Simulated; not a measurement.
# Na12Al4P7, r2SCAN: a self-consistent calculation at fixed positions

Program: an electronic-structure code (development build), plane waves with its own PAW datasets. The cell is a crystal's, with a point defect. It was generated, and needn't be a real material. It carries a charge of +1 e.

## Input

Lengths are in Å, energies in eV and positions fractional. Keys for the starting density, mixing and convergence are left out.

```yaml
crystal:
  lattice:
    - [3.509355, 6.681955, 9.25674]
    - [6.83766, 0.034799, 0.042078]
    - [3.433847, 6.699996, -3.070585]
  atoms:
    - { symbol: Na, position: [0.133096, 0.548526, 0.855588] }
    - { symbol: Na, position: [0.64455, 0.415908, 0.375387] }
    - { symbol: Na, position: [0.404525, 0.534519, 0.586892] }
    - { symbol: Na, position: [0.859969, 0.479195, 0.123025] }
    - { symbol: Al, position: [0.108521, 0.002485, 0.822219] }
    - { symbol: Al, position: [0.58814, 0.988154, 0.364984] }
    - { symbol: Al, position: [0.348899, 0.996846, 0.625513] }
    - { symbol: Al, position: [0.878515, 0.055917, 0.084536] }
    - { symbol: P, position: [0.041017, 0.135394, 0.147797] }
    - { symbol: P, position: [0.414849, 0.873429, 0.38401] }
    - { symbol: P, position: [0.952745, 0.901201, 0.875899] }
    - { symbol: P, position: [0.209309, 0.328657, 0.570309] }
    - { symbol: P, position: [0.714922, 0.353596, 0.083828] }
    - { symbol: P, position: [0.271101, 0.767047, 0.894027] }
    - { symbol: P, position: [0.831689, 0.683124, 0.4155] }
    - { symbol: Na, position: [0.170565, 0.017039, 0.450291] }
    - { symbol: Na, position: [0.635043, 0.008622, 0.929183] }
    - { symbol: Na, position: [0.330746, 0.008147, 0.022695] }
    - { symbol: Na, position: [0.841729, 0.018361, 0.517712] }
    - { symbol: Na, position: [0.089358, 0.632017, 0.278511] }
    - { symbol: Na, position: [0.603235, 0.583829, 0.767728] }
    - { symbol: Na, position: [0.448704, 0.38498, 0.209206] }
    - { symbol: Na, position: [0.884684, 0.360929, 0.732273] }
kpoints:
  mp_grid: { grid: [2, 3, 3], shift: [0.5, 0.5, 0.5] }
magnetization:
  spin_polarized: false
scf:
  occupations: { method: fermi_dirac }
  lower_state_search: "off"
hamiltonian:
  pseudopotentials: { kind: paw }
  xc: r2scan
total_charge: 1
basis:
  ecutwfc: 500
```

## Result

- Free energy: -25348.0029 eV per cell, -1102.0871 eV per atom (its zero depends on the PAW datasets)
- Energy extrapolated to zero smearing: -25347.9709 eV per cell
- Valence electrons: 154
- k-points at the start of the run: 9
- Spin: not polarised

Electrons near each atom are the smooth valence density's integral over a sphere (radii in Å: Na 1.40, Al 1.40, P 1.39). The spheres may overlap, only waves up to 11 Å⁻¹ are summed, and the values aren't ionic charges.

| Atom | Electrons |
|---|---|
| Na 1 | 8.33 |
| Na 2 | 8.38 |
| Na 3 | 8.50 |
| Na 4 | 8.54 |
| Al 5 | 2.60 |
| Al 6 | 1.79 |
| Al 7 | 2.42 |
| Al 8 | 2.30 |
| P 9 | 4.39 |
| P 10 | 4.65 |
| P 11 | 4.84 |
| P 12 | 4.45 |
| P 13 | 4.54 |
| P 14 | 4.76 |
| P 15 | 4.20 |
| Na 16 | 8.31 |
| Na 17 | 8.12 |
| Na 18 | 8.24 |
| Na 19 | 8.21 |
| Na 20 | 8.23 |
| Na 21 | 8.21 |
| Na 22 | 8.22 |
| Na 23 | 8.35 |

Long-wave Fourier components of the smooth valence density, as the integral over the cell of the density times exp(-iG·r), in electrons:

| h k l | d, Å | Re | Im |
|---|---|---|---|
| 1 0 0 | 11.180 | 3.78 | 1.01 |
| 0 0 1 | 7.228 | -0.10 | -2.25 |
| 1 0 1 | 6.678 | 4.80 | 3.56 |
| 1 1 1 | 6.111 | -6.54 | 0.26 |
| 0 1 0 | 6.061 | -11.2 | -2.60 |
| 1 1 0 | 5.854 | 15.4 | -8.72 |
| 0 1 1 | 5.819 | -3.81 | -0.03 |
| 1 0 -1 | 5.603 | 1.66 | 1.17 |
| 2 0 0 | 5.590 | -4.82 | 1.53 |
| 2 1 1 | 4.999 | 8.75 | 0.55 |
| 1 -1 0 | 4.923 | -5.80 | -10.4 |
| 2 0 1 | 4.896 | 3.77 | -8.97 |
| 2 1 0 | 4.606 | -5.07 | 6.60 |
| 1 -1 -1 | 4.550 | 0.10 | -5.93 |

This state isn't known to be the ground state.
